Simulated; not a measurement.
# Sb4Nd3O7, PBE: a self-consistent calculation at fixed positions

Program: an electronic-structure code (development build), plane waves with its own PAW datasets. The cell is disordered. It was generated, and needn't be a real material.

## Input

Lengths are in Å, energies in eV and positions fractional. Keys for the starting density, mixing and convergence are left out.

```yaml
crystal:
  lattice:
    - [7.433981, -0.362371, 0.728544]
    - [-0.562053, 6.288042, 1.175944]
    - [1.005644, -0.571397, 5.367892]
  atoms:
    - { symbol: Sb, position: [0.6021, 0.099874, 0.548501] }
    - { symbol: Sb, position: [0.911121, 0.801906, 0.346537] }
    - { symbol: Nd, position: [0.414019, 0.598426, 0.412987] }
    - { symbol: Nd, position: [0.800888, 0.407986, 0.021584] }
    - { symbol: Nd, position: [0.357012, 0.096229, 0.164683] }
    - { symbol: O, position: [0.408423, 0.822113, 0.81004] }
    - { symbol: O, position: [0.566791, 0.650785, 0.889271] }
    - { symbol: O, position: [0.035382, 0.142236, 0.792748] }
    - { symbol: O, position: [0.012366, 0.130276, 0.132347] }
    - { symbol: O, position: [0.074024, 0.679745, 0.687882] }
    - { symbol: O, position: [0.716379, 0.835408, 0.0858] }
    - { symbol: O, position: [0.552667, 0.399885, 0.749916] }
    - { symbol: Sb, position: [0.995461, 0.340828, 0.456343] }
    - { symbol: Sb, position: [0.22324, 0.510824, 0.989679] }
kpoints:
  mp_grid: { grid: [3, 3, 4], shift: [0.0, 0.5, 0.5] }
magnetization:
  spin_polarized: false
scf:
  occupations: { method: fermi_dirac }
  lower_state_search: "off"
hamiltonian:
  pseudopotentials: { kind: paw }
  xc: pbe
basis:
  ecutwfc: 420
```

## Result

- Free energy: -51888.4671 eV per cell, -3706.3191 eV per atom (its zero depends on the PAW datasets)
- Energy extrapolated to zero smearing: -51887.5986 eV per cell
- Valence electrons: 144
- k-points at the start of the run: 18
- Spin: not polarised

Electrons near each atom are the smooth valence density's integral over a sphere (radii in Å: Sb 1.40, Nd 1.40, O 0.95). The spheres may overlap, only waves up to 11 Å⁻¹ are summed, and the values aren't ionic charges.

| Atom | Electrons |
|---|---|
| Sb 1 | 13.10 |
| Sb 2 | 12.91 |
| Nd 3 | 11.53 |
| Nd 4 | 11.53 |
| Nd 5 | 11.52 |
| O 6 | 5.51 |
| O 7 | 5.40 |
| O 8 | 5.40 |
| O 9 | 5.53 |
| O 10 | 5.44 |
| O 11 | 5.41 |
| O 12 | 5.50 |
| Sb 13 | 13.19 |
| Sb 14 | 13.16 |

Long-wave Fourier components of the smooth valence density, as its integral over the cell times exp(-iG·r), in electrons:

| h k l | d, Å | Re | Im |
|---|---|---|---|
| 1 0 0 | 7.104 | 2.26 | 0.59 |
| 0 1 0 | 6.347 | -12.2 | -3.70 |
| 0 0 1 | 5.242 | 2.52 | -7.09 |
| 1 -1 0 | 5.100 | -5.88 | 15.5 |
| 1 0 1 | 4.967 | -0.89 | -17.9 |
| 1 1 0 | 4.435 | -2.88 | 0.54 |
| 0 1 1 | 4.253 | -7.81 | -6.25 |
| 1 -1 1 | 3.920 | 5.45 | -12.3 |
| 1 1 1 | 3.904 | 1.42 | -1.82 |
| 0 1 -1 | 3.859 | -8.42 | 8.73 |
| 1 0 -1 | 3.730 | -3.83 | 3.73 |
| 2 0 0 | 3.552 | 19.8 | 5.00 |
| 2 0 1 | 3.444 | -5.13 | 8.05 |
| 1 -1 -1 | 3.438 | 11.8 | 10.9 |

This state isn't known to be the ground state.
